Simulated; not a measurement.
# Ni3Se4, r2SCAN: a self-consistent calculation at fixed positions

Program: an electronic-structure code (development build), plane waves with its own PAW datasets. The cell is strained, with displaced atoms. It was generated, and needn't be a real material.

## Input

Lengths are in Å, energies in eV and positions fractional. Keys for the starting density, mixing and convergence are left out.

```yaml
crystal:
  lattice:
    - [0.058367, 3.444392, 0.022458]
    - [-2.943771, -1.736147, 5.425331]
    - [6.036972, -1.624596, -0.013356]
  atoms:
    - { symbol: Ni, position: [0.013439, 0.007855, 0.013777] }
    - { symbol: Ni, position: [0.018695, 0.249358, 0.762219] }
    - { symbol: Ni, position: [0.997169, 0.744776, 0.237126] }
    - { symbol: Se, position: [0.324904, 0.462862, 0.209954] }
    - { symbol: Se, position: [0.633297, 0.53375, 0.793022] }
    - { symbol: Se, position: [0.337742, 0.964057, 0.719092] }
    - { symbol: Se, position: [0.666175, 0.047157, 0.295984] }
kpoints:
  mp_grid: { grid: [6, 4, 4], shift: [0.5, 0.0, 0.0] }
magnetization:
  spin_polarized: false
scf:
  occupations: { method: fermi_dirac }
  lower_state_search: "off"
hamiltonian:
  pseudopotentials: { kind: paw }
  xc: r2scan
basis:
  ecutwfc: 500
```

## Result

- Free energy: -39450.2075 eV per cell, -5635.7439 eV per atom (its zero depends on the PAW datasets)
- Energy extrapolated to zero smearing: -39450.1342 eV per cell
- Valence electrons: 118
- k-points at the start of the run: 48
- Spin: not polarised

Electrons near each atom are the smooth valence density's integral over a sphere (radii in Å: Ni 1.38, Se 1.40). The spheres may overlap, only waves up to 11 Å⁻¹ are summed, and the values aren't ionic charges.

| Atom | Electrons |
|---|---|
| Ni 1 | 18.01 |
| Ni 2 | 18.00 |
| Ni 3 | 17.91 |
| Se 4 | 15.11 |
| Se 5 | 15.09 |
| Se 6 | 15.23 |
| Se 7 | 15.23 |

Long-wave Fourier components of the smooth valence density, as its integral over the cell times exp(-iG·r), in electrons:

| h k l | d, Å | Re | Im |
|---|---|---|---|
| 0 1 0 | 5.435 | 15.5 | -2.05 |
| 0 0 1 | 5.343 | 19.3 | -1.15 |
| 0 1 -1 | 5.248 | -16.7 | 0.06 |
| 1 -1 0 | 3.293 | 15.9 | 1.03 |
| 1 0 -1 | 3.250 | 12.9 | 1.51 |
| 0 1 1 | 3.140 | 20.4 | -0.45 |
| 0 2 -1 | 3.082 | 14.5 | -0.49 |
| 1 0 0 | 3.055 | 17.5 | -4.02 |
| 0 1 -2 | 3.031 | 9.18 | 0.99 |
| 1 -1 -1 | 2.984 | 19.7 | -3.29 |
| 0 2 0 | 2.718 | 22.9 | -3.09 |
| 0 0 2 | 2.671 | -47.7 | -0.34 |
| 1 -1 1 | 2.652 | 21.1 | 1.59 |
| 1 1 -1 | 2.628 | -45.6 | -2.13 |

This state isn't known to be the ground state.
